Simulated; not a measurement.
# Cu2O6C2H4, PBE: a self-consistent calculation at fixed positions

Program: an electronic-structure code (development build), plane waves with its own PAW datasets. The cell is a slab in vacuum. It was generated, and needn't be a real material.

## Input

Lengths are in Å, energies in eV and positions fractional. Keys for the starting density, mixing and convergence are left out.

```yaml
crystal:
  lattice:
    - [3.175216, 0.0, 0.0]
    - [0.004523, 5.789707, 0.0]
    - [0.0, 0.0, 17.61358]
  atoms:
    - { symbol: Cu, position: [0.36376, 0.504849, 0.120246] }
    - { symbol: Cu, position: [0.362062, 0.991193, 0.119196] }
    - { symbol: O, position: [0.968046, 0.740446, 0.096937] }
    - { symbol: O, position: [0.720637, 0.242721, 0.140494] }
    - { symbol: O, position: [0.420187, 0.442909, 0.013142] }
    - { symbol: O, position: [0.308806, 0.944647, 0.231738] }
    - { symbol: O, position: [0.321671, 0.548593, 0.234652] }
    - { symbol: O, position: [0.40669, 0.043539, 0.016778] }
    - { symbol: C, position: [0.977963, 0.25342, 0.371213] }
    - { symbol: C, position: [0.284083, 0.749379, 0.256636] }
    - { symbol: H, position: [0.027068, 0.256962, 0.317455] }
    - { symbol: H, position: [0.231316, 0.75187, 0.315854] }
    - { symbol: H, position: [0.017217, 0.754119, 0.047916] }
    - { symbol: H, position: [0.709375, 0.230801, 0.187468] }
kpoints:
  mp_grid: { grid: [6, 3, 1], shift: [0.5, 0.5, 0.0] }
magnetization:
  spin_polarized: false
scf:
  occupations: { method: fermi_dirac }
  lower_state_search: "off"
hamiltonian:
  pseudopotentials: { kind: paw }
  xc: pbe
basis:
  ecutwfc: 420
```

## Result

- Free energy: -17201.3011 eV per cell, -1228.6644 eV per atom (its zero depends on the PAW datasets)
- Energy extrapolated to zero smearing: -17201.1253 eV per cell
- Valence electrons: 86
- k-points at the start of the run: 9
- Spin: not polarised

Electrons near each atom are the smooth valence density's integral over a sphere (radii in Å: Cu 1.40, O 0.95, C 1.06, H 0.66). The spheres may overlap, only waves up to 11 Å⁻¹ are summed, and the values aren't ionic charges.

| Atom | Electrons |
|---|---|
| Cu 1 | 19.09 |
| Cu 2 | 19.27 |
| O 3 | 5.90 |
| O 4 | 5.98 |
| O 5 | 5.24 |
| O 6 | 6.03 |
| O 7 | 5.99 |
| O 8 | 5.29 |
| C 9 | 3.41 |
| C 10 | 5.95 |
| H 11 | 1.08 |
| H 12 | 0.93 |
| H 13 | 1.31 |
| H 14 | 1.51 |

Long-wave Fourier components of the smooth valence density, as its integral over the cell times exp(-iG·r), in electrons:

| h k l | d, Å | Re | Im |
|---|---|---|---|
| 0 0 1 | 17.614 | 46.8 | -56.2 |
| 0 0 2 | 8.807 | -1.43 | -47.8 |
| 0 0 3 | 5.871 | -16.9 | -26.2 |
| 0 1 0 | 5.790 | -0.03 | 1.28 |
| 0 1 1 | 5.500 | 3.65 | 1.73 |
| 0 1 -1 | 5.500 | -3.07 | 1.63 |
| 0 1 2 | 4.838 | 4.41 | -6.02 |
| 0 1 -2 | 4.838 | -3.87 | -5.06 |
| 0 0 4 | 4.403 | -22.2 | -7.39 |
| 0 1 3 | 4.122 | -4.56 | -2.96 |
| 0 1 -3 | 4.122 | 4.18 | -2.00 |
| 0 0 5 | 3.523 | -17.7 | 9.16 |
| 0 1 4 | 3.505 | 4.20 | 4.50 |
| 0 1 -4 | 3.505 | -4.38 | 4.89 |

This state isn't known to be the ground state.
